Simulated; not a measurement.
# O2Re, r2SCAN with spin-orbit coupling: a self-consistent calculation at fixed positions

Program: an electronic-structure code (development build), plane waves with its own PAW datasets. The cell is a known structure type with other elements put in, at an estimated volume. It was generated, and needn't be a real material.

## Input

Lengths are in Å, energies in eV and positions fractional. Keys for the starting density, mixing and convergence are left out.

```yaml
crystal:
  lattice:
    - [0.0, 2.433522, 2.433522]
    - [2.433522, 0.0, 2.433522]
    - [2.433522, 2.433522, 0.0]
  atoms:
    - { symbol: O, position: [0.25, 0.25, 0.25] }
    - { symbol: O, position: [0.75, 0.75, 0.75] }
    - { symbol: Re, position: [0.0, 0.0, 0.0], spin: 2, spin_axis: [0.70711, 0.70711, 0.0] }
kpoints:
  mp_grid: { grid: [6, 6, 6], shift: [0.0, 0.0, 0.0] }
magnetization:
  noncollinear: true
  spin_orbit: true
scf:
  occupations: { method: fermi_dirac }
hamiltonian:
  pseudopotentials: { kind: paw_fr }
  xc: r2scan
basis:
  ecutwfc: 500
```

## Result

- Free energy: -11991.8831 eV per cell, -3997.2944 eV per atom (its zero depends on the PAW datasets)
- Energy extrapolated to zero smearing: -11991.8495 eV per cell
- Valence electrons: 27
- k-points at the start of the run: 46
- Spin: spinor wavefunctions
- Total spin moment of the cell: about (0.7, 0.7, 0.0) μB

Electrons near each atom are the smooth valence density's integral over a sphere (radii in Å: O 0.95, Re 1.40). The spheres may overlap, only waves up to 11 Å⁻¹ are summed, and the values aren't ionic charges. The spin moments are the program's own, under a smooth weight round each atom that overlaps its neighbours', so an atom can show some of a neighbour's spin and they needn't add up to the total.

| Atom | Electrons | Spin moment (x, y, z), μB |
|---|---|---|
| O 1 | 5.84 | 0.13, 0.13, 0.00 |
| O 2 | 5.84 | 0.13, 0.13, 0.00 |
| Re 3 | 13.90 | 0.47, 0.47, 0.00 |

Long-wave Fourier components of the smooth valence density, as the integral over the cell of the density times exp(-iG·r), in electrons:

| h k l | d, Å | Re | Im |
|---|---|---|---|
| 0 0 1 | 2.810 | 7.58 | 0.00 |
| 0 1 0 | 2.810 | 7.58 | 0.00 |
| 1 0 0 | 2.810 | 7.58 | 0.00 |
| 1 1 1 | 2.810 | 7.58 | 0.00 |
| 0 1 1 | 2.433 | -1.23 | 0.00 |
| 1 0 1 | 2.433 | -1.23 | 0.00 |
| 1 1 0 | 2.433 | -1.23 | 0.00 |
| 0 1 -1 | 1.721 | 8.14 | 0.00 |
| 1 0 -1 | 1.721 | 8.14 | 0.00 |
| 1 1 2 | 1.721 | 8.13 | 0.00 |
| 1 -1 0 | 1.721 | 8.13 | 0.00 |
| 1 2 1 | 1.721 | 8.14 | 0.00 |
| 2 1 1 | 1.721 | 8.14 | 0.00 |
| 0 1 2 | 1.468 | 2.17 | 0.00 |

This state isn't known to be the ground state.
